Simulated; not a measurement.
# Ag2Cl6, revPBE: a self-consistent calculation at fixed positions

Program: an electronic-structure code (development build), plane waves with its own PAW datasets. The cell is a known structure type with other elements put in, at an estimated volume. It was generated, and needn't be a real material.

## Input

Lengths are in Å, energies in eV and positions fractional. Keys for the starting density, mixing and convergence are left out.

```yaml
crystal:
  lattice:
    - [3.163992, 5.480195, 0.0]
    - [-3.163992, 5.480195, 0.0]
    - [0.0, -3.653463, 5.893714]
  atoms:
    - { symbol: Ag, position: [0.182, 0.182, 0.546] }
    - { symbol: Ag, position: [0.818, 0.818, 0.454] }
    - { symbol: Cl, position: [0.422, 0.0785, 0.2415] }
    - { symbol: Cl, position: [0.741, 0.422, 0.2415] }
    - { symbol: Cl, position: [0.0785, 0.741, 0.2415] }
    - { symbol: Cl, position: [0.578, 0.9215, 0.7585] }
    - { symbol: Cl, position: [0.259, 0.578, 0.7585] }
    - { symbol: Cl, position: [0.9215, 0.259, 0.7585] }
kpoints:
  mp_grid: { grid: [4, 4, 3], shift: [0.5, 0.5, 0.0] }
magnetization:
  spin_polarized: false
scf:
  occupations: { method: methfessel_paxton, width: 0.1853 }
  lower_state_search: "off"
hamiltonian:
  pseudopotentials: { kind: paw }
  xc: revpbe
basis:
  ecutwfc: 420
```

## Result

- Free energy: -21685.7157 eV per cell, -2710.7145 eV per atom (its zero depends on the PAW datasets)
- Energy extrapolated to zero smearing: -21685.7007 eV per cell
- Valence electrons: 80
- k-points at the start of the run: 24
- Spin: not polarised

Electrons near each atom are the smooth valence density's integral over a sphere (radii in Å: Ag 1.40, Cl 1.28). The spheres may overlap, only waves up to 11 Å⁻¹ are summed, and the values aren't ionic charges.

| Atom | Electrons |
|---|---|
| Ag 1 | 17.92 |
| Ag 2 | 17.92 |
| Cl 3 | 6.08 |
| Cl 4 | 6.08 |
| Cl 5 | 6.08 |
| Cl 6 | 6.08 |
| Cl 7 | 6.08 |
| Cl 8 | 6.08 |

Long-wave Fourier components of the smooth valence density, as its integral over the cell times exp(-iG·r), in electrons:

| h k l | d, Å | Re | Im |
|---|---|---|---|
| 0 0 1 | 5.894 | -30.2 | 0.00 |
| 0 1 0 | 5.234 | 12.7 | 0.00 |
| 1 0 0 | 5.234 | 12.7 | 0.00 |
| 1 1 -1 | 5.234 | 12.7 | 0.00 |
| 0 1 -1 | 4.658 | -21.0 | 0.00 |
| 1 0 -1 | 4.658 | -21.0 | 0.00 |
| 1 1 0 | 4.658 | -21.0 | 0.00 |
| 0 1 1 | 3.441 | -3.19 | 0.00 |
| 1 0 1 | 3.441 | -3.19 | 0.00 |
| 1 1 -2 | 3.441 | -3.19 | 0.00 |
| 1 -1 0 | 3.164 | 14.9 | 0.00 |
| 1 2 -1 | 3.164 | 14.9 | 0.00 |
| 2 1 -1 | 3.164 | 14.9 | 0.00 |
| 0 1 -2 | 2.971 | 21.3 | 0.00 |

This state isn't known to be the ground state.
